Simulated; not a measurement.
# Ag3Rb3Ge3, HSE06: a self-consistent calculation at fixed positions

Program: an electronic-structure code (development build), plane waves with its own PAW datasets. The cell is a known structure type with other elements put in, at an estimated volume. It was generated, and needn't be a real material.

## Input

Lengths are in Å, energies in eV and positions fractional. Keys for the starting density, mixing and convergence are left out.

```yaml
crystal:
  lattice:
    - [3.904873, 6.763432, 0.0]
    - [-3.904873, 6.763432, 0.0]
    - [0.0, 0.0, 4.617125]
  atoms:
    - { symbol: Ag, position: [0.3333, 0.3334, 0.5] }
    - { symbol: Ag, position: [0.6667, 0.6666, 0.5] }
    - { symbol: Ag, position: [0.0, 0.0, 0.0] }
    - { symbol: Rb, position: [0.5845, 0.4155, 0.0] }
    - { symbol: Rb, position: [0.4155, 0.0, 0.0] }
    - { symbol: Rb, position: [0.0, 0.5845, 0.0] }
    - { symbol: Ge, position: [0.2471, 0.7529, 0.5] }
    - { symbol: Ge, position: [0.7529, 0.0, 0.5] }
    - { symbol: Ge, position: [0.0, 0.2471, 0.5] }
kpoints:
  mp_grid: { grid: [2, 2, 2], shift: [0, 0, 0] }
magnetization:
  spin_polarized: false
scf:
  occupations: { method: gaussian, width: 0.0314 }
hamiltonian:
  pseudopotentials: { kind: paw }
  xc: hse06
basis:
  ecutwfc: 420
```

## Result

The hybrid ran on the mesh above. Its free energy and density were then corrected to a 3×3×4 mesh, by adding the change that a PBE run showed between the two meshes.

- Free energy: -45475.5638 eV per cell, -5052.8404 eV per atom (its zero depends on the PAW datasets)
- Valence electrons: 126
- k-points at the start of the run: 6
- Spin: not polarised

Electrons near each atom are the smooth valence density's integral over a sphere (radii in Å: Ag 1.40, Rb 1.40, Ge 1.40). The spheres may overlap, only waves up to 11 Å⁻¹ are summed, and the values aren't ionic charges.

| Atom | Electrons |
|---|---|
| Ag 1 | 18.05 |
| Ag 2 | 18.05 |
| Ag 3 | 17.95 |
| Rb 4 | 7.52 |
| Rb 5 | 7.52 |
| Rb 6 | 7.52 |
| Ge 7 | 12.50 |
| Ge 8 | 12.50 |
| Ge 9 | 12.50 |

Long-wave Fourier components of the smooth valence density, as its integral over the cell times exp(-iG·r), in electrons:

| h k l | d, Å | Re | Im |
|---|---|---|---|
| 0 1 0 | 6.763 | 7.92 | 0.00 |
| 1 1 0 | 6.763 | 7.94 | 0.00 |
| 1 0 0 | 6.763 | 7.94 | 0.00 |
| 0 0 1 | 4.617 | -32.6 | 0.00 |
| 1 2 0 | 3.905 | 26.9 | 11.2 |
| 1 -1 0 | 3.905 | 26.9 | 11.2 |
| 2 1 0 | 3.905 | 26.9 | -11.2 |
| 0 1 1 | 3.813 | 14.2 | 0.00 |
| 0 1 -1 | 3.813 | 14.2 | 0.00 |
| 1 0 1 | 3.813 | 14.2 | 0.00 |
| 1 0 -1 | 3.813 | 14.2 | 0.00 |
| 1 1 1 | 3.813 | 14.2 | 0.00 |
| 1 1 -1 | 3.813 | 14.2 | 0.00 |
| 0 2 0 | 3.382 | -0.82 | 0.00 |

This state isn't known to be the ground state.
